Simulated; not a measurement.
# S, a composed functional: a self-consistent calculation at fixed positions

Program: an electronic-structure code (development build), plane waves with its own PAW datasets. The system is an isolated atom, molecule or cluster in a periodic box.

## Input

Lengths are in Å, energies in eV and positions fractional. Keys for the starting density, mixing and convergence are left out.

```yaml
crystal:
  lattice:
    - [9.048962, 0.0, 0.0]
    - [0.0, 8.842136, 0.0]
    - [0.0, 0.0, 8.89286]
  atoms:
    - { symbol: S, position: [0.340981, 0.881168, 0.336337] }
kpoints:
  mp_grid: { grid: [1, 1, 1], shift: [0.0, 0.0, 0.0] }
magnetization:
  spin_polarized: false
scf:
  occupations: { method: fermi_dirac }
  lower_state_search: "off"
hamiltonian:
  pseudopotentials: { kind: paw }
  xc: { exchange: { rpw86: 0.68, slater: 0.32 }, correlation: pbe }
basis:
  ecutwfc: 420
```

## Result

- Free energy: -892.0396 eV per cell, -892.0396 eV per atom (its zero depends on the PAW datasets)
- Energy extrapolated to zero smearing: -891.8486 eV per cell
- Valence electrons: 6
- k-points at the start of the run: 1
- Spin: not polarised

Electrons near each atom are the smooth valence density's integral over a sphere (radii in Å: S 1.32). The spheres may overlap, only waves up to 11 Å⁻¹ are summed, and the values aren't ionic charges.

| Atom | Electrons |
|---|---|
| S 1 | 4.69 |

Long-wave Fourier components of the smooth valence density, as its integral over the cell times exp(-iG·r), in electrons:

| h k l | d, Å | Re | Im |
|---|---|---|---|
| 1 0 0 | 9.049 | -2.93 | -4.56 |
| 0 0 1 | 8.893 | -2.79 | -4.62 |
| 0 1 0 | 8.842 | 3.96 | 3.66 |
| 1 0 1 | 6.343 | -2.15 | 4.38 |
| 1 0 -1 | 6.343 | 4.88 | -0.14 |
| 1 1 0 | 6.324 | 0.85 | -4.80 |
| 1 -1 0 | 6.324 | -4.73 | -1.22 |
| 0 1 1 | 6.270 | 0.99 | -4.76 |
| 0 1 -1 | 6.270 | -4.67 | 1.35 |
| 1 1 1 | 5.154 | -4.11 | 1.58 |
| 1 1 -1 | 5.154 | 3.32 | 2.90 |
| 1 -1 1 | 5.154 | 1.26 | 4.22 |
| 1 -1 -1 | 5.154 | 3.15 | -3.09 |
| 2 0 0 | 4.524 | -1.67 | 3.67 |

This state isn't known to be the ground state.
